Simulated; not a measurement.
# La4Sb4Ga4, a composed functional: a self-consistent calculation at fixed positions

Program: an electronic-structure code (development build), plane waves with its own PAW datasets. The cell is a known structure type with other elements put in, then strained and with its atoms displaced. It was generated, and needn't be a real material.

## Input

Lengths are in Å, energies in eV and positions fractional. Keys for the starting density, mixing and convergence are left out.

```yaml
crystal:
  lattice:
    - [2.264576, 3.975537, -0.029066]
    - [-2.295552, 3.993415, -0.056794]
    - [0.100615, -0.17988, 16.546207]
  atoms:
    - { symbol: La, position: [0.98723, 0.007135, 0.993822] }
    - { symbol: La, position: [0.004016, 0.991749, 0.506314] }
    - { symbol: Sb, position: [0.341188, 0.327719, 0.117903] }
    - { symbol: Sb, position: [0.652013, 0.649895, 0.613307] }
    - { symbol: Sb, position: [0.318487, 0.337701, 0.37922] }
    - { symbol: Sb, position: [0.673432, 0.670864, 0.888] }
    - { symbol: Ga, position: [0.339121, 0.322377, 0.654665] }
    - { symbol: Ga, position: [0.680354, 0.654749, 0.155578] }
    - { symbol: Ga, position: [0.313606, 0.355634, 0.843605] }
    - { symbol: Ga, position: [0.679403, 0.643666, 0.345315] }
    - { symbol: La, position: [0.99866, 0.002923, 0.251285] }
    - { symbol: La, position: [0.010443, 0.993113, 0.753373] }
kpoints:
  mp_grid: { grid: [5, 5, 1], shift: [0.5, 0.5, 0.5] }
magnetization:
  spin_polarized: false
scf:
  occupations: { method: fermi_dirac }
  lower_state_search: "off"
hamiltonian:
  pseudopotentials: { kind: paw }
  xc:
    exchange: { pbe: { weight: 1.0, kappa: 0.887, mu: 0.1663 } }
    correlation: pbesol
basis:
  ecutwfc: 420
```

## Result

- Free energy: -65689.0621 eV per cell, -5474.0885 eV per atom (its zero depends on the PAW datasets)
- Energy extrapolated to zero smearing: -65688.9521 eV per cell
- Valence electrons: 156
- k-points at the start of the run: 13
- Spin: not polarised

Electrons near each atom are the smooth valence density's integral over a sphere (radii in Å: La 1.40, Sb 1.40, Ga 1.40). The spheres may overlap, only waves up to 11 Å⁻¹ are summed, and the values aren't ionic charges.

| Atom | Electrons |
|---|---|
| La 1 | 8.27 |
| La 2 | 8.26 |
| Sb 3 | 13.26 |
| Sb 4 | 13.30 |
| Sb 5 | 13.27 |
| Sb 6 | 13.30 |
| Ga 7 | 12.10 |
| Ga 8 | 12.12 |
| Ga 9 | 12.14 |
| Ga 10 | 12.15 |
| La 11 | 8.35 |
| La 12 | 8.34 |

Long-wave Fourier components of the smooth valence density, as its integral over the cell times exp(-iG·r), in electrons:

| h k l | d, Å | Re | Im |
|---|---|---|---|
| 0 0 1 | 16.542 | 0.22 | -0.05 |
| 0 0 2 | 8.271 | -12.1 | 0.49 |
| 0 0 3 | 5.514 | 0.37 | 3.54 |
| 0 0 4 | 4.136 | -48.8 | -1.36 |
| 1 1 0 | 3.984 | -17.5 | -0.98 |
| 0 1 0 | 3.970 | -21.9 | -1.12 |
| 1 0 0 | 3.945 | -16.5 | -0.11 |
| 1 1 -1 | 3.892 | 3.30 | 0.29 |
| 0 1 -1 | 3.880 | -2.61 | -0.71 |
| 1 1 1 | 3.854 | -6.34 | 3.13 |
| 0 1 1 | 3.842 | 4.07 | 1.97 |
| 1 0 -1 | 3.837 | -5.49 | 1.67 |
| 1 0 1 | 3.837 | 7.17 | 0.87 |
| 1 1 -2 | 3.620 | 5.66 | 0.79 |

This state isn't known to be the ground state.
